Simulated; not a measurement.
# Cd4Na2, PBE: a self-consistent calculation at fixed positions

Program: an electronic-structure code (development build), plane waves with its own PAW datasets. The cell is a known structure type with other elements put in, then strained and with its atoms displaced. It was generated, and needn't be a real material.

## Input

Lengths are in Å, energies in eV and positions fractional. Keys for the starting density, mixing and convergence are left out.

```yaml
crystal:
  lattice:
    - [-0.017104, 4.173786, 4.195193]
    - [3.992019, 0.030045, 4.148044]
    - [4.009762, 4.14438, 0.012302]
  atoms:
    - { symbol: Cd, position: [0.612848, 0.645628, 0.623462] }
    - { symbol: Cd, position: [0.150116, 0.641073, 0.602286] }
    - { symbol: Cd, position: [0.637887, 0.611075, 0.134713] }
    - { symbol: Cd, position: [0.630931, 0.130795, 0.596693] }
    - { symbol: Na, position: [0.005924, 0.01447, 0.99422] }
    - { symbol: Na, position: [0.256042, 0.255008, 0.260072] }
kpoints:
  mp_grid: { grid: [4, 4, 4], shift: [0.0, 0.5, 0.0] }
magnetization:
  spin_polarized: false
scf:
  occupations: { method: methfessel_paxton, width: 0.0674 }
  lower_state_search: "off"
hamiltonian:
  pseudopotentials: { kind: paw }
  xc: pbe
basis:
  ecutwfc: 420
```

## Result

- Free energy: -35990.9794 eV per cell, -5998.4966 eV per atom (its zero depends on the PAW datasets)
- Energy extrapolated to zero smearing: -35990.9785 eV per cell
- Valence electrons: 98
- k-points at the start of the run: 32
- Spin: not polarised

Electrons near each atom are the smooth valence density's integral over a sphere (radii in Å: Cd 1.40, Na 1.40). The spheres may overlap, only waves up to 11 Å⁻¹ are summed, and the values aren't ionic charges.

| Atom | Electrons |
|---|---|
| Cd 1 | 18.82 |
| Cd 2 | 18.81 |
| Cd 3 | 18.83 |
| Cd 4 | 18.82 |
| Na 5 | 8.28 |
| Na 6 | 8.29 |

Long-wave Fourier components of the smooth valence density, as its integral over the cell times exp(-iG·r), in electrons:

| h k l | d, Å | Re | Im |
|---|---|---|---|
| 1 0 0 | 4.775 | -17.8 | 14.5 |
| 1 1 1 | 4.748 | -15.2 | -16.4 |
| 0 0 1 | 4.731 | -20.8 | 11.4 |
| 0 1 0 | 4.704 | -14.8 | 16.4 |
| 1 1 0 | 4.165 | 4.49 | -1.01 |
| 1 0 1 | 4.144 | 6.16 | 0.81 |
| 0 1 1 | 4.009 | -3.87 | 0.25 |
| 2 1 1 | 2.959 | 13.4 | 0.29 |
| 0 1 -1 | 2.917 | 13.0 | -4.79 |
| 1 0 -1 | 2.901 | 13.4 | 1.90 |
| 1 1 2 | 2.882 | 12.5 | 4.31 |
| 1 -1 0 | 2.881 | 12.6 | 1.54 |
| 1 2 1 | 2.876 | 12.7 | -3.27 |
| 2 1 0 | 2.517 | 25.4 | 18.1 |

This state isn't known to be the ground state.
